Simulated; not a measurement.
# Cu4Al4O8, PBE +U: a self-consistent calculation at fixed positions

Program: an electronic-structure code (development build), plane waves with its own PAW datasets. The cell matches entry 9008313 of the Crystallography Open Database, at 0.967 times its volume per atom.

## Input

Lengths are in Å, energies in eV and positions fractional. Keys for the starting density, mixing and convergence are left out.

```yaml
crystal:
  lattice:
    - [2.8262472, 0.0, 0.0]
    - [-2.8262472, 4.89520255, 0.0]
    - [0.0, 0.0, 11.16753311]
  atoms:
    - { symbol: Cu, position: [0.33333, 0.333335, 0.25] }
    - { symbol: Cu, position: [0.33333, 0.833335, 0.25] }
    - { symbol: Cu, position: [0.66666, 0.166665, 0.75] }
    - { symbol: Cu, position: [0.66666, 0.666665, 0.75] }
    - { symbol: Al, position: [0.0, 0.0, 0.0] }
    - { symbol: Al, position: [0.0, 0.5, 0.0] }
    - { symbol: Al, position: [0.0, 0.0, 0.5] }
    - { symbol: Al, position: [0.0, 0.5, 0.5] }
    - { symbol: O, position: [0.33333, 0.333335, 0.0859] }
    - { symbol: O, position: [0.33333, 0.833335, 0.0859] }
    - { symbol: O, position: [0.66666, 0.166665, 0.5859] }
    - { symbol: O, position: [0.66666, 0.666665, 0.5859] }
    - { symbol: O, position: [0.33333, 0.333335, 0.4141] }
    - { symbol: O, position: [0.33333, 0.833335, 0.4141] }
    - { symbol: O, position: [0.66667, 0.16667, 0.9141] }
    - { symbol: O, position: [0.66667, 0.66667, 0.9141] }
kpoints:
  mp_grid: { grid: [7, 4, 2], shift: [0.0, 0.0, 0.5] }
magnetization:
  spin_polarized: true
scf:
  occupations: { method: fermi_dirac }
hamiltonian:
  pseudopotentials: { kind: paw }
  xc: pbe
  hubbard:
    projectors: all-electron-ortho-atomic
    sites: [{ species: Cu, l: d, u: 2.63, j: 0.51 }]
basis:
  ecutwfc: 420
```

## Result

- Free energy: -33201.6150 eV per cell, -2075.1009 eV per atom (its zero depends on the PAW datasets)
- Energy extrapolated to zero smearing: -33201.6150 eV per cell
- Valence electrons: 136
- k-points at the start of the run: 15
- Spin: collinear, with every site's spin moment under 0.01 μB

Electrons near each atom are the smooth valence density's integral over a sphere (radii in Å: Cu 1.40, Al 1.40, O 0.95). The spheres may overlap, only waves up to 11 Å⁻¹ are summed, and the values aren't ionic charges.

| Atom | Electrons |
|---|---|
| Cu 1 | 19.08 |
| Cu 2 | 19.08 |
| Cu 3 | 19.08 |
| Cu 4 | 19.08 |
| Al 5 | 4.15 |
| Al 6 | 4.15 |
| Al 7 | 4.15 |
| Al 8 | 4.15 |
| O 9 | 5.89 |
| O 10 | 5.89 |
| O 11 | 5.89 |
| O 12 | 5.89 |
| O 13 | 5.89 |
| O 14 | 5.89 |
| O 15 | 5.89 |
| O 16 | 5.89 |

Long-wave Fourier components of the smooth valence density, as its integral over the cell times exp(-iG·r), in electrons:

| h k l | d, Å | Re | Im |
|---|---|---|---|
| 0 0 2 | 5.584 | -41.4 | 0.00 |
| 0 0 4 | 2.792 | 39.0 | 0.00 |
| 1 0 0 | 2.448 | -41.1 | 0.00 |
| 1 -2 0 | 2.448 | -41.1 | 0.00 |
| 0 2 0 | 2.448 | -41.1 | 0.00 |
| 1 0 1 | 2.391 | -58.1 | 0.00 |
| 1 0 -1 | 2.391 | 58.1 | 0.00 |
| 1 -2 1 | 2.391 | 58.1 | 0.00 |
| 1 -2 -1 | 2.391 | -58.1 | 0.00 |
| 0 2 1 | 2.391 | 58.1 | 0.00 |
| 0 2 -1 | 2.391 | -58.1 | 0.00 |
| 1 0 2 | 2.242 | 18.1 | 0.00 |
| 1 0 -2 | 2.242 | 18.1 | 0.00 |
| 1 -2 2 | 2.242 | 18.1 | 0.00 |

This state isn't known to be the ground state.
